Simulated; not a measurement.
# N2C6H8, a composed functional: a self-consistent calculation at fixed positions

Program: an electronic-structure code (development build), plane waves with its own PAW datasets. The system is an isolated atom, molecule or cluster in a periodic box.

## Input

Lengths are in Å, energies in eV and positions fractional. Keys for the starting density, mixing and convergence are left out.

```yaml
crystal:
  lattice:
    - [13.868579, 0.0, 0.0]
    - [0.0, 14.628747, 0.0]
    - [0.0, 0.0, 13.565495]
  atoms:
    - { symbol: "N", position: [0.437938905, 0.503129422, 0.534938728] }
    - { symbol: C, position: [0.468149677, 0.548779701, 0.455504886] }
    - { symbol: C, position: [0.549465398, 0.522440904, 0.402489156] }
    - { symbol: C, position: [0.601737692, 0.447780744, 0.439190552] }
    - { symbol: C, position: [0.571214054, 0.401747562, 0.521228116] }
    - { symbol: C, position: [0.489543825, 0.431029615, 0.57074582] }
    - { symbol: "N", position: [0.455671351, 0.381206594, 0.660324617] }
    - { symbol: C, position: [0.404279259, 0.628320142, 0.416019173] }
    - { symbol: H, position: [0.57293876, 0.557509571, 0.339675383] }
    - { symbol: H, position: [0.66774787, 0.428405743, 0.397476745] }
    - { symbol: H, position: [0.610319856, 0.34423736, 0.548572235] }
    - { symbol: H, position: [0.46815925, 0.314986981, 0.648314431] }
    - { symbol: H, position: [0.381986488, 0.389623035, 0.659240575] }
    - { symbol: H, position: [0.33225213, 0.609687365, 0.412440974] }
    - { symbol: H, position: [0.414264295, 0.685013019, 0.465411796] }
    - { symbol: H, position: [0.431086607, 0.648115457, 0.344380997] }
kpoints:
  mp_grid: { grid: [1, 1, 1], shift: [0.0, 0.0, 0.0] }
magnetization:
  spin_polarized: false
scf:
  occupations: { method: gaussian, width: 0.1908 }
  lower_state_search: "off"
hamiltonian:
  pseudopotentials: { kind: paw }
  xc:
    exchange: { pbe: { weight: 1.0, kappa: 1.089, mu: 0.1093 } }
    correlation: pbe
basis:
  ecutwfc: 420
```

## Result

- Free energy: -2349.6741 eV per cell, -146.8546 eV per atom (its zero depends on the PAW datasets)
- Energy extrapolated to zero smearing: -2349.6741 eV per cell
- Valence electrons: 42
- k-points at the start of the run: 1
- Spin: not polarised

Electrons near each atom are the smooth valence density's integral over a sphere (radii in Å: N 1.02, C 1.06, H 0.66). The spheres may overlap, only waves up to 11 Å⁻¹ are summed, and the values aren't ionic charges.

| Atom | Electrons |
|---|---|
| N 1 | 5.45 |
| C 2 | 4.82 |
| C 3 | 4.75 |
| C 4 | 4.68 |
| C 5 | 4.80 |
| C 6 | 4.81 |
| N 7 | 5.41 |
| C 8 | 4.68 |
| H 9 | 0.92 |
| H 10 | 0.84 |
| H 11 | 0.89 |
| H 12 | 1.00 |
| H 13 | 0.93 |
| H 14 | 0.93 |
| H 15 | 0.88 |
| H 16 | 0.88 |

Long-wave Fourier components of the smooth valence density, as its integral over the cell times exp(-iG·r), in electrons:

| h k l | d, Å | Re | Im |
|---|---|---|---|
| 0 1 0 | 14.629 | -34.6 | -3.88 |
| 1 0 0 | 13.869 | -36.6 | -2.00 |
| 0 0 1 | 13.566 | -34.3 | -0.30 |
| 1 1 0 | 10.065 | 34.0 | 4.57 |
| 1 -1 0 | 10.065 | 26.4 | -2.95 |
| 0 1 1 | 9.947 | 36.4 | 3.26 |
| 0 1 -1 | 9.947 | 20.8 | 1.45 |
| 1 0 1 | 9.698 | 31.8 | 0.46 |
| 1 0 -1 | 9.698 | 27.7 | 1.66 |
| 1 1 1 | 8.083 | -37.9 | -5.40 |
| 1 1 -1 | 8.083 | -19.6 | 0.17 |
| 1 -1 1 | 8.083 | -16.3 | 4.46 |
| 1 -1 -1 | 8.083 | -25.9 | -0.53 |
| 0 2 0 | 7.314 | 17.7 | 6.19 |

This state isn't known to be the ground state.
